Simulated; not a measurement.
# Ho4F12, r2SCAN: a self-consistent calculation at fixed positions

Program: an electronic-structure code (development build), plane waves with its own PAW datasets. The cell matches entry 1530593 of the Crystallography Open Database, at 1.003 times its volume per atom.

## Input

Lengths are in Å, energies in eV and positions fractional. Keys for the starting density, mixing and convergence are left out.

```yaml
crystal:
  lattice:
    - [6.410051, 0.0, 0.0]
    - [0.0, 6.881496, 0.0]
    - [0.0, 0.0, 4.383137]
  atoms:
    - { symbol: Ho, position: [0.367, 0.25, 0.059] }
    - { symbol: Ho, position: [0.133, 0.75, 0.559] }
    - { symbol: Ho, position: [0.867, 0.25, 0.441] }
    - { symbol: Ho, position: [0.633, 0.75, 0.941] }
    - { symbol: F, position: [0.525, 0.25, 0.584] }
    - { symbol: F, position: [0.975, 0.75, 0.084] }
    - { symbol: F, position: [0.025, 0.25, 0.916] }
    - { symbol: F, position: [0.475, 0.75, 0.416] }
    - { symbol: F, position: [0.166, 0.066, 0.377] }
    - { symbol: F, position: [0.334, 0.934, 0.877] }
    - { symbol: F, position: [0.666, 0.434, 0.123] }
    - { symbol: F, position: [0.834, 0.566, 0.623] }
    - { symbol: F, position: [0.834, 0.934, 0.623] }
    - { symbol: F, position: [0.666, 0.066, 0.123] }
    - { symbol: F, position: [0.334, 0.566, 0.877] }
    - { symbol: F, position: [0.166, 0.434, 0.377] }
kpoints:
  mp_grid: { grid: [3, 3, 4], shift: [0.0, 0.5, 0.5] }
magnetization:
  spin_polarized: false
scf:
  occupations: { method: fermi_dirac }
  lower_state_search: standard
hamiltonian:
  pseudopotentials: { kind: paw }
  xc: r2scan
basis:
  ecutwfc: 500
```

## Result

- Free energy: -55060.7380 eV per cell, -3441.2961 eV per atom (its zero depends on the PAW datasets)
- Energy extrapolated to zero smearing: -55059.9909 eV per cell
- Valence electrons: 168
- k-points at the start of the run: 8
- Spin: not polarised

Electrons near each atom are the smooth valence density's integral over a sphere (radii in Å: Ho 1.40, F 0.96). The spheres may overlap, only waves up to 11 Å⁻¹ are summed, and the values aren't ionic charges.

| Atom | Electrons |
|---|---|
| Ho 1 | 18.74 |
| Ho 2 | 18.74 |
| Ho 3 | 18.74 |
| Ho 4 | 18.74 |
| F 5 | 6.76 |
| F 6 | 6.76 |
| F 7 | 6.76 |
| F 8 | 6.76 |
| F 9 | 6.78 |
| F 10 | 6.78 |
| F 11 | 6.78 |
| F 12 | 6.78 |
| F 13 | 6.78 |
| F 14 | 6.78 |
| F 15 | 6.78 |
| F 16 | 6.78 |

Long-wave Fourier components of the smooth valence density, as its integral over the cell times exp(-iG·r), in electrons:

| h k l | d, Å | Re | Im |
|---|---|---|---|
| 0 1 1 | 3.697 | -23.4 | 0.00 |
| 0 1 -1 | 3.697 | 23.4 | 0.00 |
| 1 0 1 | 3.618 | -34.1 | 0.00 |
| 1 0 -1 | 3.618 | -34.1 | 0.00 |
| 0 2 0 | 3.441 | -49.9 | 0.00 |
| 2 0 0 | 3.205 | -6.35 | 0.00 |
| 1 1 1 | 3.203 | -30.4 | 0.00 |
| 1 1 -1 | 3.203 | -30.4 | 0.00 |
| 1 -1 1 | 3.203 | 30.4 | 0.00 |
| 1 -1 -1 | 3.203 | 30.4 | 0.00 |
| 2 1 0 | 2.905 | 30.2 | 0.00 |
| 2 -1 0 | 2.905 | -30.2 | 0.00 |
| 2 0 1 | 2.587 | -4.12 | 0.00 |
| 2 0 -1 | 2.587 | 4.12 | 0.00 |

This state isn't known to be the ground state.
